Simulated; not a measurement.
# Ir2Sn8Li2, r2SCAN: a self-consistent calculation at fixed positions

Program: an electronic-structure code (development build), plane waves with its own PAW datasets. The cell matches entry 1536693 of the Crystallography Open Database, at 1.030 times its volume per atom.

## Input

Lengths are in Å, energies in eV and positions fractional. Keys for the starting density, mixing and convergence are left out.

```yaml
crystal:
  lattice:
    - [-3.31917172, 3.31917172, 5.70784025]
    - [3.31917172, -3.31917172, 5.70784025]
    - [3.31917172, 3.31917172, -5.70784025]
  atoms:
    - { symbol: Ir, position: [0.25, 0.25, 0.0] }
    - { symbol: Ir, position: [0.75, 0.75, 0.0] }
    - { symbol: Sn, position: [0.70742, 0.5237, 0.5] }
    - { symbol: Sn, position: [0.5237, 0.0237, 0.81628] }
    - { symbol: Sn, position: [0.0237, 0.20742, 0.5] }
    - { symbol: Sn, position: [0.20742, 0.70742, 0.18372] }
    - { symbol: Sn, position: [0.79258, 0.29258, 0.81628] }
    - { symbol: Sn, position: [0.9763, 0.79258, 0.5] }
    - { symbol: Sn, position: [0.4763, 0.9763, 0.18372] }
    - { symbol: Sn, position: [0.29258, 0.4763, 0.5] }
    - { symbol: Li, position: [0.0, 0.0, 0.0] }
    - { symbol: Li, position: [0.5, 0.5, 0.0] }
kpoints:
  mp_grid: { grid: [3, 3, 4], shift: [0.0, 0.0, 0.5] }
magnetization:
  spin_polarized: false
scf:
  occupations: { method: fermi_dirac }
  lower_state_search: "off"
hamiltonian:
  pseudopotentials: { kind: paw }
  xc: r2scan
basis:
  ecutwfc: 500
```

## Result

- Free energy: -72620.3271 eV per cell, -6051.6939 eV per atom (its zero depends on the PAW datasets)
- Energy extrapolated to zero smearing: -72620.2970 eV per cell
- Valence electrons: 152
- k-points at the start of the run: 12
- Spin: not polarised

Electrons near each atom are the smooth valence density's integral over a sphere (radii in Å: Ir 1.40, Sn 1.40, Li 1.40). The spheres may overlap, only waves up to 11 Å⁻¹ are summed, and the values aren't ionic charges.

| Atom | Electrons |
|---|---|
| Ir 1 | 15.99 |
| Ir 2 | 15.99 |
| Sn 3 | 12.27 |
| Sn 4 | 12.27 |
| Sn 5 | 12.27 |
| Sn 6 | 12.27 |
| Sn 7 | 12.27 |
| Sn 8 | 12.27 |
| Sn 9 | 12.27 |
| Sn 10 | 12.27 |
| Li 11 | 2.81 |
| Li 12 | 2.81 |

Long-wave Fourier components of the smooth valence density, as its integral over the cell times exp(-iG·r), in electrons:

| h k l | d, Å | Re | Im |
|---|---|---|---|
| 1 1 -1 | 5.708 | -35.3 | 0.00 |
| 0 0 1 | 4.694 | 5.89 | 0.00 |
| 1 -1 0 | 4.694 | 5.89 | 0.00 |
| 0 2 -1 | 3.626 | -16.8 | 0.00 |
| 1 1 0 | 3.626 | -16.8 | 0.00 |
| 1 1 -2 | 3.626 | -16.8 | 0.00 |
| 2 0 -1 | 3.626 | -16.8 | 0.00 |
| 1 -1 1 | 3.319 | -2.57 | 0.00 |
| 1 -1 -1 | 3.319 | -2.57 | 0.00 |
| 0 1 1 | 2.873 | 32.0 | 0.00 |
| 0 1 -2 | 2.873 | -32.0 | 0.00 |
| 1 0 1 | 2.873 | -32.0 | 0.00 |
| 1 0 -2 | 2.873 | 32.0 | 0.00 |
| 1 -2 0 | 2.873 | -32.0 | 0.00 |

This state isn't known to be the ground state.
